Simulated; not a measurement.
# Rb2F8Au2, PBE: a self-consistent calculation at fixed positions

Program: an electronic-structure code (development build), plane waves with its own PAW datasets. The cell is strained, with displaced atoms. It was generated, and needn't be a real material.

## Input

Lengths are in Å, energies in eV and positions fractional. Keys for the starting density, mixing and convergence are left out.

```yaml
crystal:
  lattice:
    - [-0.002278, 6.275971, 0.062656]
    - [6.232389, -0.002278, 0.002336]
    - [3.112815, 3.076776, -6.046391]
  atoms:
    - { symbol: Rb, position: [0.244127, 0.236906, 0.499118] }
    - { symbol: Rb, position: [0.741782, 0.766321, 0.491569] }
    - { symbol: F, position: [0.7803, 0.293351, 0.733726] }
    - { symbol: F, position: [0.269425, 0.45093, 0.791777] }
    - { symbol: F, position: [0.446288, 0.952858, 0.771017] }
    - { symbol: F, position: [0.951787, 0.776668, 0.764882] }
    - { symbol: F, position: [0.709778, 0.548942, 0.223487] }
    - { symbol: F, position: [0.217919, 0.725366, 0.236929] }
    - { symbol: F, position: [0.055784, 0.213578, 0.246252] }
    - { symbol: F, position: [0.552709, 0.060761, 0.220761] }
    - { symbol: Au, position: [0.492323, 0.985485, 0.014812] }
    - { symbol: Au, position: [0.994662, 0.520824, 0.992752] }
kpoints:
  mp_grid: { grid: [3, 3, 3], shift: [0.5, 0.5, 0.5] }
magnetization:
  spin_polarized: false
scf:
  occupations: { method: fermi_dirac }
  lower_state_search: "off"
hamiltonian:
  pseudopotentials: { kind: paw }
  xc: pbe
basis:
  ecutwfc: 420
```

## Result

- Free energy: -39298.5352 eV per cell, -3274.8779 eV per atom (its zero depends on the PAW datasets)
- Energy extrapolated to zero smearing: -39298.5350 eV per cell
- Valence electrons: 112
- k-points at the start of the run: 14
- Spin: not polarised

Electrons near each atom are the smooth valence density's integral over a sphere (radii in Å: Rb 1.40, F 0.96, Au 1.40). The spheres may overlap, only waves up to 11 Å⁻¹ are summed, and the values aren't ionic charges.

| Atom | Electrons |
|---|---|
| Rb 1 | 7.47 |
| Rb 2 | 7.46 |
| F 3 | 6.59 |
| F 4 | 6.65 |
| F 5 | 6.63 |
| F 6 | 6.69 |
| F 7 | 6.65 |
| F 8 | 6.66 |
| F 9 | 6.60 |
| F 10 | 6.67 |
| Au 11 | 17.83 |
| Au 12 | 17.93 |

Long-wave Fourier components of the smooth valence density, as its integral over the cell times exp(-iG·r), in electrons:

| h k l | d, Å | Re | Im |
|---|---|---|---|
| 0 0 1 | 6.078 | 24.1 | -1.30 |
| 1 0 0 | 5.622 | 0.06 | -0.69 |
| 0 1 0 | 5.548 | 0.98 | 3.10 |
| 0 1 1 | 5.544 | -1.87 | 1.79 |
| 1 0 1 | 5.531 | -1.58 | 1.14 |
| 1 -1 0 | 4.424 | -30.0 | -2.41 |
| 1 1 1 | 4.420 | -31.3 | 1.10 |
| 1 1 0 | 3.600 | -37.6 | -1.31 |
| 1 -1 -1 | 3.600 | -36.8 | -0.95 |
| 1 -1 1 | 3.554 | -35.7 | -3.08 |
| 1 1 2 | 3.550 | -39.3 | -1.36 |
| 1 0 -1 | 3.435 | -1.37 | -4.07 |
| 0 1 -1 | 3.398 | -1.14 | 6.44 |
| 0 1 2 | 3.396 | -1.13 | -1.40 |

This state isn't known to be the ground state.
